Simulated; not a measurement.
# F3RbSn, r2SCAN: a self-consistent calculation at fixed positions

Program: an electronic-structure code (development build), plane waves with its own PAW datasets. The cell is a crystal's, with a point defect. It was generated, and needn't be a real material.

## Input

Lengths are in Å, energies in eV and positions fractional. Keys for the starting density, mixing and convergence are left out.

```yaml
crystal:
  lattice:
    - [4.314995, -0.00334, -0.003351]
    - [-0.00334, 4.309735, -0.001928]
    - [-0.003351, -0.001928, 4.317108]
  atoms:
    - { symbol: F, position: [0.990046, 0.020533, 0.996064] }
    - { symbol: Rb, position: [0.509526, 0.508532, 0.5102] }
    - { symbol: F, position: [0.508002, 0.993391, 0.991709] }
    - { symbol: F, position: [0.020588, 0.490785, 0.984347] }
    - { symbol: Sn, position: [0.998742, 0.992498, 0.519907] }
kpoints:
  mp_grid: { grid: [4, 4, 4], shift: [0.0, 0.5, 0.0] }
magnetization:
  spin_polarized: false
scf:
  occupations: { method: fermi_dirac }
  lower_state_search: "off"
hamiltonian:
  pseudopotentials: { kind: paw }
  xc: r2scan
basis:
  ecutwfc: 500
```

## Result

- Free energy: -11742.9350 eV per cell, -2348.5870 eV per atom (its zero depends on the PAW datasets)
- Energy extrapolated to zero smearing: -11742.9083 eV per cell
- Valence electrons: 44
- k-points at the start of the run: 32
- Spin: not polarised

Electrons near each atom are the smooth valence density's integral over a sphere (radii in Å: F 0.96, Rb 1.40, Sn 1.40). The spheres may overlap, only waves up to 11 Å⁻¹ are summed, and the values aren't ionic charges.

| Atom | Electrons |
|---|---|
| F 1 | 6.78 |
| Rb 2 | 7.53 |
| F 3 | 6.66 |
| F 4 | 6.67 |
| Sn 5 | 12.03 |

Long-wave Fourier components of the smooth valence density, as its integral over the cell times exp(-iG·r), in electrons:

| h k l | d, Å | Re | Im |
|---|---|---|---|
| 0 0 1 | 4.317 | 3.25 | 2.74 |
| 1 0 0 | 4.315 | 10.6 | 0.31 |
| 0 1 0 | 4.310 | 10.6 | -0.08 |
| 1 0 -1 | 3.054 | 1.55 | -1.55 |
| 1 -1 0 | 3.052 | 6.80 | 2.22 |
| 0 1 -1 | 3.051 | 1.65 | -2.00 |
| 1 0 1 | 3.050 | 1.60 | 0.70 |
| 0 1 1 | 3.049 | 1.60 | -0.81 |
| 1 1 0 | 3.047 | 6.74 | 0.07 |
| 1 -1 -1 | 2.493 | -14.7 | 2.15 |
| 1 1 -1 | 2.491 | -14.7 | -0.35 |
| 1 -1 1 | 2.491 | -14.9 | 2.97 |
| 1 1 1 | 2.487 | -14.8 | 0.45 |
| 0 0 2 | 2.159 | 20.8 | -0.16 |

This state isn't known to be the ground state.
